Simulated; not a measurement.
# MoCl6K2, PBE: a self-consistent calculation at fixed positions

Program: an electronic-structure code (development build), plane waves with its own PAW datasets. The cell is a slab in vacuum. It was generated, and needn't be a real material.

## Input

Lengths are in Å, energies in eV and positions fractional. Keys for the starting density, mixing and convergence are left out.

```yaml
crystal:
  lattice:
    - [7.041184, 0.0, 0.0]
    - [-3.221311, -11.612793, 0.0]
    - [0.0, 0.0, 10.621264]
  atoms:
    - { symbol: Mo, position: [0.843154, 0.225034, 0.156006] }
    - { symbol: Cl, position: [0.137277, 0.343602, 0.089131] }
    - { symbol: Cl, position: [0.154357, 0.859662, 0.076971] }
    - { symbol: Cl, position: [0.52584, 0.104905, 0.212836] }
    - { symbol: Cl, position: [0.520735, 0.569485, 0.213447] }
    - { symbol: Cl, position: [0.67842, 0.373624, 0.070726] }
    - { symbol: Cl, position: [0.044072, 0.112497, 0.209092] }
    - { symbol: K, position: [0.070377, 0.586307, 0.216349] }
    - { symbol: K, position: [0.666408, 0.832841, 0.081613] }
kpoints:
  mp_grid: { grid: [3, 2, 1], shift: [0.0, 0.5, 0.0] }
magnetization:
  spin_polarized: false
scf:
  occupations: { method: fermi_dirac }
  lower_state_search: "off"
hamiltonian:
  pseudopotentials: { kind: paw }
  xc: pbe
basis:
  ecutwfc: 420
```

## Result

- Free energy: -14516.2203 eV per cell, -1612.9134 eV per atom (its zero depends on the PAW datasets)
- Energy extrapolated to zero smearing: -14516.0957 eV per cell
- Valence electrons: 74
- k-points at the start of the run: 3
- Spin: not polarised

Electrons near each atom are the smooth valence density's integral over a sphere (radii in Å: Mo 1.40, Cl 1.28, K 1.40). The spheres may overlap, only waves up to 11 Å⁻¹ are summed, and the values aren't ionic charges.

| Atom | Electrons |
|---|---|
| Mo 1 | 12.35 |
| Cl 2 | 6.20 |
| Cl 3 | 6.13 |
| Cl 4 | 6.14 |
| Cl 5 | 6.13 |
| Cl 6 | 6.09 |
| Cl 7 | 6.19 |
| K 8 | 7.77 |
| K 9 | 7.76 |

Long-wave Fourier components of the smooth valence density, as its integral over the cell times exp(-iG·r), in electrons:

| h k l | d, Å | Re | Im |
|---|---|---|---|
| 0 1 0 | 11.613 | -0.85 | -12.2 |
| 0 0 1 | 10.621 | 38.8 | -52.1 |
| 0 1 1 | 7.838 | -9.57 | -4.29 |
| 0 1 -1 | 7.838 | 11.1 | -6.60 |
| 1 0 0 | 6.785 | 8.09 | 9.03 |
| 1 -1 0 | 6.689 | -8.47 | 9.27 |
| 0 2 0 | 5.806 | -8.44 | -2.51 |
| 1 0 1 | 5.718 | 10.3 | 0.35 |
| 1 0 -1 | 5.718 | -1.20 | 12.8 |
| 1 -1 1 | 5.660 | 4.51 | 11.7 |
| 1 -1 -1 | 5.660 | -11.7 | -2.73 |
| 0 0 2 | 5.311 | -12.8 | -41.3 |
| 1 1 0 | 5.276 | 9.13 | -5.52 |
| 1 -2 0 | 5.143 | -5.85 | -8.40 |

This state isn't known to be the ground state.
